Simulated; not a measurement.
# Th2O2Te2, r2SCAN: a self-consistent calculation at fixed positions

Program: an electronic-structure code (development build), plane waves with its own PAW datasets. The cell is strained, with displaced atoms. It was generated, and needn't be a real material.

## Input

Lengths are in Å, energies in eV and positions fractional. Keys for the starting density, mixing and convergence are left out.

```yaml
crystal:
  lattice:
    - [4.060481, 0.092866, -0.005889]
    - [0.092866, 4.130772, 0.068792]
    - [-0.010795, 0.126107, 7.425108]
  atoms:
    - { symbol: Th, position: [0.958473, 0.501511, 0.20089] }
    - { symbol: Th, position: [0.493165, 0.063386, 0.832672] }
    - { symbol: O, position: [0.028175, 0.988264, 0.001983] }
    - { symbol: O, position: [0.439817, 0.557452, 0.976594] }
    - { symbol: Te, position: [1.0e-05, 0.457112, 0.664607] }
    - { symbol: Te, position: [0.47356, 0.957484, 0.400632] }
kpoints:
  mp_grid: { grid: [5, 4, 3], shift: [0.5, 0.5, 0.0] }
magnetization:
  spin_polarized: false
scf:
  occupations: { method: fermi_dirac }
  lower_state_search: "off"
hamiltonian:
  pseudopotentials: { kind: paw }
  xc: r2scan
basis:
  ecutwfc: 500
```

## Result

- Free energy: -41625.5604 eV per cell, -6937.5934 eV per atom (its zero depends on the PAW datasets)
- Energy extrapolated to zero smearing: -41625.5597 eV per cell
- Valence electrons: 68
- k-points at the start of the run: 30
- Spin: not polarised

Electrons near each atom are the smooth valence density's integral over a sphere (radii in Å: Th 1.40, O 0.95, Te 1.40). The spheres may overlap, only waves up to 11 Å⁻¹ are summed, and the values aren't ionic charges.

| Atom | Electrons |
|---|---|
| Th 1 | 8.42 |
| Th 2 | 8.72 |
| O 3 | 5.73 |
| O 4 | 5.74 |
| Te 5 | 14.47 |
| Te 6 | 14.32 |

Long-wave Fourier components of the smooth valence density, as its integral over the cell times exp(-iG·r), in electrons:

| h k l | d, Å | Re | Im |
|---|---|---|---|
| 0 0 1 | 7.422 | 0.01 | 4.04 |
| 0 1 0 | 4.126 | -0.09 | -0.21 |
| 1 0 0 | 4.057 | 0.20 | -3.49 |
| 0 0 2 | 3.711 | 0.71 | 3.74 |
| 0 1 1 | 3.659 | 3.98 | -6.49 |
| 1 0 -1 | 3.566 | 1.69 | -6.61 |
| 0 1 -1 | 3.555 | -7.68 | 7.14 |
| 1 0 1 | 3.554 | 3.00 | 4.66 |
| 1 1 0 | 2.961 | -15.6 | -6.42 |
| 1 -1 0 | 2.829 | -16.3 | 2.80 |
| 0 1 2 | 2.807 | 4.72 | 23.3 |
| 1 1 1 | 2.771 | 15.0 | 2.37 |
| 1 0 -2 | 2.744 | -9.63 | 18.2 |
| 1 0 2 | 2.733 | -4.92 | -24.7 |

This state isn't known to be the ground state.
